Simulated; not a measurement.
# O8Yb2Nb2, r2SCAN: a self-consistent calculation at fixed positions

Program: an electronic-structure code (development build), plane waves with its own PAW datasets. The cell is a known structure type with other elements put in, at an estimated volume. It was generated, and needn't be a real material.

## Input

Lengths are in Å, energies in eV and positions fractional. Keys for the starting density, mixing and convergence are left out.

```yaml
crystal:
  lattice:
    - [4.987974, 0.0, 0.0]
    - [-0.555549, 5.138141, 0.0]
    - [0.0, 0.0, 5.338662]
  atoms:
    - { symbol: O, position: [0.268, 0.43, 0.451] }
    - { symbol: O, position: [0.732, 0.07, 0.451] }
    - { symbol: O, position: [0.732, 0.57, 0.549] }
    - { symbol: O, position: [0.268, 0.93, 0.549] }
    - { symbol: Yb, position: [0.5, 0.25, 0.7325] }
    - { symbol: Yb, position: [0.5, 0.75, 0.2675] }
    - { symbol: Nb, position: [0.0, 0.25, 0.1956] }
    - { symbol: Nb, position: [0.0, 0.75, 0.8044] }
    - { symbol: O, position: [0.266, 0.014, 0.054] }
    - { symbol: O, position: [0.734, 0.486, 0.054] }
    - { symbol: O, position: [0.734, 0.986, 0.946] }
    - { symbol: O, position: [0.266, 0.514, 0.946] }
kpoints:
  mp_grid: { grid: [4, 4, 4], shift: [0.0, 0.5, 0.0] }
magnetization:
  spin_polarized: false
scf:
  occupations: { method: cold, width: 0.0216 }
  lower_state_search: standard
hamiltonian:
  pseudopotentials: { kind: paw }
  xc: r2scan
basis:
  ecutwfc: 500
```

## Result

- Free energy: -41301.1746 eV per cell, -3441.7645 eV per atom (its zero depends on the PAW datasets)
- Energy extrapolated to zero smearing: -41301.1754 eV per cell
- Valence electrons: 122
- k-points at the start of the run: 24
- Spin: not polarised

Electrons near each atom are the smooth valence density's integral over a sphere (radii in Å: O 0.95, Yb 1.40, Nb 1.40). The spheres may overlap, only waves up to 11 Å⁻¹ are summed, and the values aren't ionic charges.

| Atom | Electrons |
|---|---|
| O 1 | 5.76 |
| O 2 | 5.76 |
| O 3 | 5.76 |
| O 4 | 5.76 |
| Yb 5 | 22.44 |
| Yb 6 | 22.44 |
| Nb 7 | 11.36 |
| Nb 8 | 11.36 |
| O 9 | 5.78 |
| O 10 | 5.78 |
| O 11 | 5.78 |
| O 12 | 5.78 |

Long-wave Fourier components of the smooth valence density, as the integral over the cell of the density times exp(-iG·r), in electrons:

| h k l | d, Å | Re | Im |
|---|---|---|---|
| 0 0 1 | 5.339 | 1.76 | 0.00 |
| 1 0 0 | 4.959 | -26.0 | 0.00 |
| 0 1 1 | 3.702 | 17.9 | 0.00 |
| 0 1 -1 | 3.702 | -17.9 | 0.00 |
| 1 0 1 | 3.633 | 9.45 | 0.00 |
| 1 0 -1 | 3.633 | 9.45 | 0.00 |
| 1 -1 1 | 3.083 | 44.5 | 0.00 |
| 1 -1 -1 | 3.083 | -44.5 | 0.00 |
| 1 1 1 | 2.862 | -44.0 | 0.00 |
| 1 1 -1 | 2.862 | 44.0 | 0.00 |
| 0 0 2 | 2.669 | -11.9 | 0.00 |
| 0 2 0 | 2.569 | -14.3 | 0.00 |
| 2 0 0 | 2.479 | 8.54 | 0.00 |
| 1 -2 0 | 2.388 | 6.46 | 0.00 |

This state isn't known to be the ground state.
